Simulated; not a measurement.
# Cu2O2, r2SCAN +U: a self-consistent calculation at fixed positions

Program: an electronic-structure code (development build), plane waves with its own PAW datasets. The cell is a known structure type with other elements put in, at an estimated volume. It was generated, and needn't be a real material.

## Input

Lengths are in Å, energies in eV and positions fractional. Keys for the starting density, mixing and convergence are left out.

```yaml
crystal:
  lattice:
    - [2.015713, 4.031426, 2.015713]
    - [2.015713, 0.0, 2.015713]
    - [-2.015713, 0.0, 2.015713]
  atoms:
    - { symbol: Cu, position: [0.0, 0.0, 0.0], spin: 1.0 }
    - { symbol: Cu, position: [0.5, 0.0, 0.5], spin: 1.0 }
    - { symbol: O, position: [0.0, 0.5, 0.5] }
    - { symbol: O, position: [0.5, 0.5, 0.0] }
kpoints:
  mp_grid: { grid: [5, 8, 6], shift: [0.0, 0.5, 0.5] }
magnetization:
  spin_polarized: true
scf:
  occupations: { method: fermi_dirac }
hamiltonian:
  pseudopotentials: { kind: paw }
  xc: r2scan
  hubbard:
    projectors: all-electron-ortho-atomic
    sites: [{ species: Cu, l: d, u_eff: 5.39 }]
basis:
  ecutwfc: 500
```

## Result

- Free energy: -14394.1194 eV per cell, -3598.5298 eV per atom (its zero depends on the PAW datasets)
- Energy extrapolated to zero smearing: -14394.1059 eV per cell
- Valence electrons: 50
- k-points at the start of the run: 120 (the crystal's symmetry wasn't imposed)
- Spin: collinear
- Total spin moment of the cell: about 2.0 μB

Electrons near each atom are the smooth valence density's integral over a sphere (radii in Å: Cu 1.40, O 0.95). The spheres may overlap, only waves up to 11 Å⁻¹ are summed, and the values aren't ionic charges. The spin moments are the program's own, from other spheres that don't overlap.

| Atom | Electrons | Spin moment, μB |
|---|---|---|
| Cu 1 | 19.12 | 0.71 |
| Cu 2 | 19.12 | 0.71 |
| O 3 | 5.86 | 0.29 |
| O 4 | 5.86 | 0.29 |

Long-wave Fourier components of the smooth valence density, as its integral over the cell times exp(-iG·r), in electrons:

| h k l | d, Å | Re | Im |
|---|---|---|---|
| 0 1 0 | 2.328 | 18.0 | 0.00 |
| 1 0 1 | 2.328 | 18.0 | 0.00 |
| 1 0 -1 | 2.328 | 18.0 | 0.00 |
| 2 1 0 | 2.328 | 18.0 | 0.00 |
| 1 1 1 | 2.016 | 29.2 | 0.00 |
| 1 1 -1 | 2.016 | 28.9 | 0.00 |
| 2 0 0 | 2.016 | 29.2 | 0.00 |
| 0 0 2 | 1.425 | 19.3 | 0.00 |
| 1 -1 1 | 1.425 | 19.4 | 0.00 |
| 1 -1 -1 | 1.425 | 19.6 | 0.00 |
| 2 2 0 | 1.425 | 19.3 | 0.00 |
| 3 1 1 | 1.425 | 19.6 | 0.00 |
| 3 1 -1 | 1.425 | 19.4 | 0.00 |
| 0 1 -2 | 1.216 | 10.7 | 0.00 |

This state isn't known to be the ground state.
